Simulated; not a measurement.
# ScGa3, HSE06: a self-consistent calculation at fixed positions

Program: an electronic-structure code (development build), plane waves with its own PAW datasets. The cell is strained, with displaced atoms. It was generated, and needn't be a real material.

## Input

Lengths are in Å, energies in eV and positions fractional. Keys for the starting density, mixing and convergence are left out.

```yaml
crystal:
  lattice:
    - [4.234279, -0.084608, -0.093184]
    - [-0.084608, 4.113441, 0.117028]
    - [-0.093184, 0.117028, 3.906799]
  atoms:
    - { symbol: Sc, position: [0.999467, 0.958671, 0.028525] }
    - { symbol: Ga, position: [0.980691, 0.566821, 0.471645] }
    - { symbol: Ga, position: [0.566836, 0.020466, 0.497654] }
    - { symbol: Ga, position: [0.485708, 0.534592, 0.994108] }
kpoints:
  mp_grid: { grid: [3, 3, 3], shift: [0, 0, 0] }
magnetization:
  spin_polarized: false
scf:
  occupations: { method: fermi_dirac }
hamiltonian:
  pseudopotentials: { kind: paw }
  xc: hse06
basis:
  ecutwfc: 420
```

## Result

The hybrid ran on the mesh above. Its free energy and density were then corrected to a 4×5×5 mesh, by adding the change that a PBE run showed between the two meshes.

- Free energy: -13487.0074 eV per cell, -3371.7518 eV per atom (its zero depends on the PAW datasets)
- Valence electrons: 50
- k-points at the start of the run: 14
- Spin: not polarised

Electrons near each atom are the smooth valence density's integral over a sphere (radii in Å: Sc 1.40, Ga 1.40). The spheres may overlap, only waves up to 11 Å⁻¹ are summed, and the values aren't ionic charges.

| Atom | Electrons |
|---|---|
| Sc 1 | 9.82 |
| Ga 2 | 12.26 |
| Ga 3 | 12.13 |
| Ga 4 | 12.07 |

Long-wave Fourier components of the smooth valence density, as its integral over the cell times exp(-iG·r), in electrons:

| h k l | d, Å | Re | Im |
|---|---|---|---|
| 1 0 0 | 4.228 | -1.64 | 4.69 |
| 0 1 0 | 4.106 | -1.77 | 7.29 |
| 0 0 1 | 3.899 | -2.58 | -2.99 |
| 1 -1 0 | 3.004 | -1.75 | -0.95 |
| 1 0 -1 | 2.932 | -3.73 | -2.57 |
| 0 1 1 | 2.911 | -2.87 | 1.01 |
| 1 1 0 | 2.890 | -1.44 | 7.81 |
| 1 0 1 | 2.805 | -3.20 | -8.18 |
| 0 1 -1 | 2.750 | -4.64 | 1.03 |
| 1 -1 -1 | 2.468 | 28.2 | 2.18 |
| 1 1 1 | 2.333 | 27.0 | -5.18 |
| 1 1 -1 | 2.311 | 25.2 | -6.91 |
| 1 -1 1 | 2.300 | 24.6 | 3.56 |
| 2 0 0 | 2.114 | 23.3 | -2.32 |

This state isn't known to be the ground state.
